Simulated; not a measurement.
# Ag2In4, r2SCAN: a self-consistent calculation at fixed positions

Program: an electronic-structure code (development build), plane waves with its own PAW datasets. The cell is a known structure type with other elements put in, at an estimated volume, with no exact symmetry. It was generated, and needn't be a real material.

## Input

Lengths are in Å, energies in eV and positions fractional. Keys for the starting density, mixing and convergence are left out.

```yaml
crystal:
  lattice:
    - [0.01614386, -0.00118799, 5.55717536]
    - [3.37729766, -3.3600348, 2.78920959]
    - [3.36989772, 3.36877973, -2.76942176]
  atoms:
    - { symbol: Ag, position: [0.261763, 0.996316, 0.987929] }
    - { symbol: Ag, position: [0.7572, 0.995855, 0.00221] }
    - { symbol: In, position: [0.662261, 0.502486, 0.811858] }
    - { symbol: In, position: [0.181414, 0.171265, 0.523758] }
    - { symbol: In, position: [0.345907, 0.494659, 0.180952] }
    - { symbol: In, position: [0.828772, 0.826343, 0.511931] }
kpoints:
  mp_grid: { grid: [4, 4, 4], shift: [0.0, 0.5, 0.5] }
magnetization:
  spin_polarized: false
scf:
  occupations: { method: cold, width: 0.0356 }
  lower_state_search: "off"
hamiltonian:
  pseudopotentials: { kind: paw }
  xc: r2scan
basis:
  ecutwfc: 500
```

## Result

- Free energy: -37655.2422 eV per cell, -6275.8737 eV per atom (its zero depends on the PAW datasets)
- Energy extrapolated to zero smearing: -37655.2420 eV per cell
- Valence electrons: 90
- k-points at the start of the run: 32
- Spin: not polarised

Electrons near each atom are the smooth valence density's integral over a sphere (radii in Å: Ag 1.40, In 1.40). The spheres may overlap, only waves up to 11 Å⁻¹ are summed, and the values aren't ionic charges.

| Atom | Electrons |
|---|---|
| Ag 1 | 18.26 |
| Ag 2 | 18.26 |
| In 3 | 11.46 |
| In 4 | 11.47 |
| In 5 | 11.45 |
| In 6 | 11.46 |

Long-wave Fourier components of the smooth valence density, as its integral over the cell times exp(-iG·r), in electrons:

| h k l | d, Å | Re | Im |
|---|---|---|---|
| 0 0 1 | 4.770 | 19.8 | 3.45 |
| 0 1 0 | 4.758 | 21.0 | 0.67 |
| 1 1 0 | 4.302 | -1.58 | 0.12 |
| 1 1 -1 | 4.285 | -2.27 | 1.49 |
| 1 0 0 | 4.284 | -2.35 | 0.02 |
| 1 0 -1 | 4.277 | -0.43 | -1.08 |
| 0 1 1 | 3.373 | 13.1 | 2.06 |
| 0 1 -1 | 3.364 | 12.8 | -1.09 |
| 2 1 -1 | 2.779 | 4.38 | 2.86 |
| 1 1 1 | 2.658 | 22.1 | -1.04 |
| 1 2 0 | 2.654 | -20.5 | 0.28 |
| 1 0 1 | 2.652 | -18.0 | 0.81 |
| 1 2 -1 | 2.648 | 19.8 | 1.09 |
| 1 0 -2 | 2.647 | 17.5 | 0.67 |

This state isn't known to be the ground state.
